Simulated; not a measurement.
# La6Te2O6, PBE: a self-consistent calculation at fixed positions

Program: an electronic-structure code (development build), plane waves with its own PAW datasets. The cell is a known structure type with other elements put in, at an estimated volume. It was generated, and needn't be a real material.

## Input

Lengths are in Å, energies in eV and positions fractional. Keys for the starting density, mixing and convergence are left out.

```yaml
crystal:
  lattice:
    - [0.0, 4.160948, 0.0]
    - [7.022424, -2.080474, 0.0]
    - [-1.042994, 2.080474, -10.98987]
  atoms:
    - { symbol: La, position: [0.61891, 0.79292, 0.5551] }
    - { symbol: La, position: [0.38109, 0.20708, 0.4449] }
    - { symbol: La, position: [0.62741, 0.35633, 0.10151] }
    - { symbol: La, position: [0.37259, 0.64367, 0.89849] }
    - { symbol: La, position: [0.15413, 0.10214, 0.79388] }
    - { symbol: La, position: [0.84587, 0.89786, 0.20612] }
    - { symbol: Te, position: [0.12196, 0.56169, 0.31777] }
    - { symbol: Te, position: [0.87804, 0.43831, 0.68223] }
    - { symbol: O, position: [0.1891, 0.9672, 0.589] }
    - { symbol: O, position: [0.8109, 0.0328, 0.411] }
    - { symbol: O, position: [0.4367, 0.0751, 0.2017] }
    - { symbol: O, position: [0.5633, 0.9249, 0.7983] }
    - { symbol: O, position: [0.1614, 0.3105, 0.9877] }
    - { symbol: O, position: [0.8386, 0.6895, 0.0123] }
kpoints:
  mp_grid: { grid: [5, 3, 2], shift: [0.0, 0.5, 0.5] }
magnetization:
  spin_polarized: false
scf:
  occupations: { method: fermi_dirac }
  lower_state_search: "off"
hamiltonian:
  pseudopotentials: { kind: paw }
  xc: pbe
basis:
  ecutwfc: 420
```

## Result

- Free energy: -54890.2430 eV per cell, -3920.7316 eV per atom (its zero depends on the PAW datasets)
- Energy extrapolated to zero smearing: -54890.0891 eV per cell
- Valence electrons: 134
- k-points at the start of the run: 15
- Spin: not polarised

Electrons near each atom are the smooth valence density's integral over a sphere (radii in Å: La 1.40, Te 1.40, O 0.95). The spheres may overlap, only waves up to 11 Å⁻¹ are summed, and the values aren't ionic charges.

| Atom | Electrons |
|---|---|
| La 1 | 8.20 |
| La 2 | 8.20 |
| La 3 | 8.26 |
| La 4 | 8.26 |
| La 5 | 8.25 |
| La 6 | 8.25 |
| Te 7 | 14.19 |
| Te 8 | 14.19 |
| O 9 | 5.68 |
| O 10 | 5.68 |
| O 11 | 5.64 |
| O 12 | 5.64 |
| O 13 | 5.63 |
| O 14 | 5.63 |

Long-wave Fourier components of the smooth valence density, as its integral over the cell times exp(-iG·r), in electrons:

| h k l | d, Å | Re | Im |
|---|---|---|---|
| 0 0 1 | 10.990 | -4.67 | 0.00 |
| 0 1 0 | 6.991 | -1.50 | 0.00 |
| 0 1 -1 | 6.168 | -9.50 | 0.00 |
| 0 1 1 | 5.661 | -7.99 | 0.00 |
| 0 0 2 | 5.495 | -7.80 | 0.00 |
| 0 1 -2 | 4.533 | 3.01 | 0.00 |
| 0 1 2 | 4.135 | -4.65 | 0.00 |
| 1 0 0 | 3.943 | 6.29 | 0.00 |
| 1 -1 1 | 3.943 | 6.29 | 0.00 |
| 1 0 1 | 3.906 | -5.26 | 0.00 |
| 1 -1 0 | 3.906 | -5.26 | 0.00 |
| 0 0 3 | 3.663 | 6.93 | 0.00 |
| 1 0 -1 | 3.543 | -2.64 | 0.00 |
| 1 -1 2 | 3.543 | -2.64 | 0.00 |

This state isn't known to be the ground state.
